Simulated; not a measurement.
# Au2, a composed functional: a self-consistent calculation at fixed positions

Program: an electronic-structure code (development build), plane waves with its own PAW datasets. The cell is a crystal's, with a point defect. It was generated, and needn't be a real material.

## Input

Lengths are in Å, energies in eV and positions fractional. Keys for the starting density, mixing and convergence are left out.

```yaml
crystal:
  lattice:
    - [0.016659, 3.658359, 0.061892]
    - [3.730486, 0.016659, 0.029849]
    - [1.837328, 1.762355, -4.522683]
  atoms:
    - { symbol: Au, position: [0.344305, 0.390664, 0.30997] }
    - { symbol: Au, position: [0.595694, 0.584642, 0.707124] }
kpoints:
  mp_grid: { grid: [5, 5, 4], shift: [0.0, 0.0, 0.5] }
magnetization:
  spin_polarized: false
scf:
  occupations: { method: fermi_dirac }
  lower_state_search: "off"
hamiltonian:
  pseudopotentials: { kind: paw }
  xc: { exchange: r2scan, correlation: pbesol }
basis:
  ecutwfc: 500
```

## Result

- Free energy: -26352.8982 eV per cell, -13176.4491 eV per atom (its zero depends on the PAW datasets)
- Energy extrapolated to zero smearing: -26352.8875 eV per cell
- Valence electrons: 38
- k-points at the start of the run: 50
- Spin: not polarised

Electrons near each atom are the smooth valence density's integral over a sphere (radii in Å: Au 1.40). The spheres may overlap, only waves up to 11 Å⁻¹ are summed, and the values aren't ionic charges.

| Atom | Electrons |
|---|---|
| Au 1 | 17.61 |
| Au 2 | 17.61 |

Long-wave Fourier components of the smooth valence density, as its integral over the cell times exp(-iG·r), in electrons:

| h k l | d, Å | Re | Im |
|---|---|---|---|
| 0 0 1 | 4.566 | -9.64 | 0.52 |
| 0 1 0 | 3.472 | -21.5 | -1.67 |
| 1 0 0 | 3.434 | -18.0 | -3.44 |
| 0 1 1 | 3.434 | -7.31 | -0.17 |
| 1 0 1 | 3.356 | -11.4 | -1.55 |
| 1 1 1 | 2.623 | 17.7 | 3.82 |
| 1 -1 0 | 2.600 | 20.0 | 2.22 |
| 1 0 -1 | 2.379 | 16.0 | 3.96 |
| 0 1 -1 | 2.377 | 14.6 | 1.93 |
| 0 1 2 | 2.341 | 18.1 | -0.54 |
| 1 1 0 | 2.309 | 2.98 | 0.81 |
| 1 0 2 | 2.302 | 17.5 | 1.42 |
| 0 0 2 | 2.283 | -13.8 | 1.49 |
| 1 -1 -1 | 2.272 | -8.21 | -1.36 |

This state isn't known to be the ground state.
